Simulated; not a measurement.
# Tl3Sm, r2SCAN: a self-consistent calculation at fixed positions

Program: an electronic-structure code (development build), plane waves with its own PAW datasets. The cell matches entry 1527290 of the Crystallography Open Database, at 1.033 times its volume per atom.

## Input

Lengths are in Å, energies in eV and positions fractional. Keys for the starting density, mixing and convergence are left out.

```yaml
crystal:
  lattice:
    - [4.76374243, 0.0, 0.0]
    - [0.0, 4.76374243, 0.0]
    - [0.0, 0.0, 4.76374243]
  atoms:
    - { symbol: Tl, position: [0.0, 0.5, 0.5] }
    - { symbol: Tl, position: [0.5, 0.0, 0.5] }
    - { symbol: Tl, position: [0.5, 0.5, 0.0] }
    - { symbol: Sm, position: [0.0, 0.0, 0.0] }
kpoints:
  mp_grid: { grid: [4, 4, 4], shift: [0.5, 0.5, 0.5] }
magnetization:
  spin_polarized: false
scf:
  occupations: { method: gaussian, width: 0.0528 }
  lower_state_search: standard
hamiltonian:
  pseudopotentials: { kind: paw }
  xc: r2scan
basis:
  ecutwfc: 500
```

## Result

- Free energy: -42630.2220 eV per cell, -10657.5555 eV per atom (its zero depends on the PAW datasets)
- Energy extrapolated to zero smearing: -42630.2136 eV per cell
- Valence electrons: 55
- k-points at the start of the run: 32 (the crystal's symmetry wasn't imposed)
- Spin: not polarised

Electrons near each atom are the smooth valence density's integral over a sphere (radii in Å: Tl 1.40, Sm 1.40). The spheres may overlap, only waves up to 11 Å⁻¹ are summed, and the values aren't ionic charges.

| Atom | Electrons |
|---|---|
| Tl 1 | 11.34 |
| Tl 2 | 11.34 |
| Tl 3 | 11.34 |
| Sm 4 | 13.70 |

Long-wave Fourier components of the smooth valence density, as its integral over the cell times exp(-iG·r), in electrons:

| h k l | d, Å | Re | Im |
|---|---|---|---|
| 0 0 1 | 4.764 | 2.19 | 0.00 |
| 0 1 0 | 4.764 | 2.19 | 0.00 |
| 1 0 0 | 4.764 | 2.19 | 0.00 |
| 0 1 1 | 3.369 | 1.76 | 0.00 |
| 0 1 -1 | 3.369 | 1.76 | 0.00 |
| 1 0 1 | 3.369 | 1.76 | 0.00 |
| 1 0 -1 | 3.369 | 1.76 | 0.00 |
| 1 1 0 | 3.369 | 1.76 | 0.00 |
| 1 -1 0 | 3.369 | 1.76 | 0.00 |
| 1 1 1 | 2.750 | 26.6 | 0.00 |
| 1 1 -1 | 2.750 | 26.6 | 0.00 |
| 1 -1 1 | 2.750 | 26.6 | 0.00 |
| 1 -1 -1 | 2.750 | 26.6 | 0.00 |
| 0 0 2 | 2.382 | 22.1 | 0.00 |

This state isn't known to be the ground state.
